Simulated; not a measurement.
# NiSnF6H, r2SCAN with spin-orbit coupling: a self-consistent calculation at fixed positions

Program: an electronic-structure code (development build), plane waves with its own PAW datasets. The cell is a crystal's, with a point defect. It was generated, and needn't be a real material.

## Input

Lengths are in Å, energies in eV and positions fractional. Keys for the starting density, mixing and convergence are left out.

```yaml
crystal:
  lattice:
    - [2.729072, 4.702257, 0.029871]
    - [-2.733301, 4.704699, 0.026883]
    - [-2.729231, 1.598221, 4.799621]
  atoms:
    - { symbol: Ni, position: [0.510234, 0.967628, 0.513232] }
    - { symbol: Sn, position: [0.024055, 0.995615, 0.003339] }
    - { symbol: F, position: [0.427484, 0.521444, 0.24931] }
    - { symbol: F, position: [0.996527, 0.163519, 0.252337] }
    - { symbol: F, position: [0.813602, 0.759035, 0.255937] }
    - { symbol: F, position: [0.566792, 0.478319, 0.725443] }
    - { symbol: F, position: [0.954524, 0.87472, 0.710638] }
    - { symbol: F, position: [0.209389, 0.229526, 0.79305] }
    - { symbol: H, position: [0.737977, 0.631951, 0.97577] }
kpoints:
  mp_grid: { grid: [4, 5, 4], shift: [0.0, 0.0, 0.5] }
magnetization:
  noncollinear: true
  spin_orbit: true
scf:
  occupations: { method: gaussian, width: 0.0142 }
hamiltonian:
  pseudopotentials: { kind: paw_fr }
  xc: r2scan
basis:
  ecutwfc: 500
```

## Result

- Free energy: -16741.6474 eV per cell, -1860.1830 eV per atom (its zero depends on the PAW datasets)
- Energy extrapolated to zero smearing: -16741.6456 eV per cell
- Valence electrons: 75
- k-points at the start of the run: 40
- Spin: spinor wavefunctions, with every site's spin moment under 0.01 μB

Electrons near each atom are the smooth valence density's integral over a sphere (radii in Å: Ni 1.38, Sn 1.40, F 0.96, H 0.66). The spheres may overlap, only waves up to 11 Å⁻¹ are summed, and the values aren't ionic charges.

| Atom | Electrons |
|---|---|
| Ni 1 | 16.65 |
| Sn 2 | 12.20 |
| F 3 | 6.67 |
| F 4 | 6.68 |
| F 5 | 6.64 |
| F 6 | 6.63 |
| F 7 | 6.64 |
| F 8 | 6.70 |
| H 9 | 0.34 |

Long-wave Fourier components of the smooth valence density, as the integral over the cell of the density times exp(-iG·r), in electrons:

| h k l | d, Å | Re | Im |
|---|---|---|---|
| 0 0 1 | 4.791 | -5.53 | 0.80 |
| 0 1 1 | 4.496 | -1.24 | -2.60 |
| 1 0 0 | 4.495 | -0.35 | 1.56 |
| 1 1 0 | 4.454 | 1.35 | -2.96 |
| 1 1 1 | 3.958 | 19.1 | -3.18 |
| 0 1 0 | 3.939 | 20.1 | 2.90 |
| 1 0 -1 | 3.934 | 19.3 | -1.67 |
| 1 0 1 | 2.869 | 24.2 | -6.38 |
| 0 1 2 | 2.868 | 27.8 | 1.22 |
| 1 1 -1 | 2.839 | 19.1 | 0.88 |
| 1 -1 -1 | 2.731 | 9.60 | -4.57 |
| 1 2 1 | 2.720 | 0.76 | 3.59 |
| 2 1 0 | 2.718 | 9.61 | -0.04 |
| 1 1 2 | 2.466 | -8.55 | -6.67 |

A later search on this cell and these settings reached a state 170 meV per atom lower, so the state above isn't the ground state.
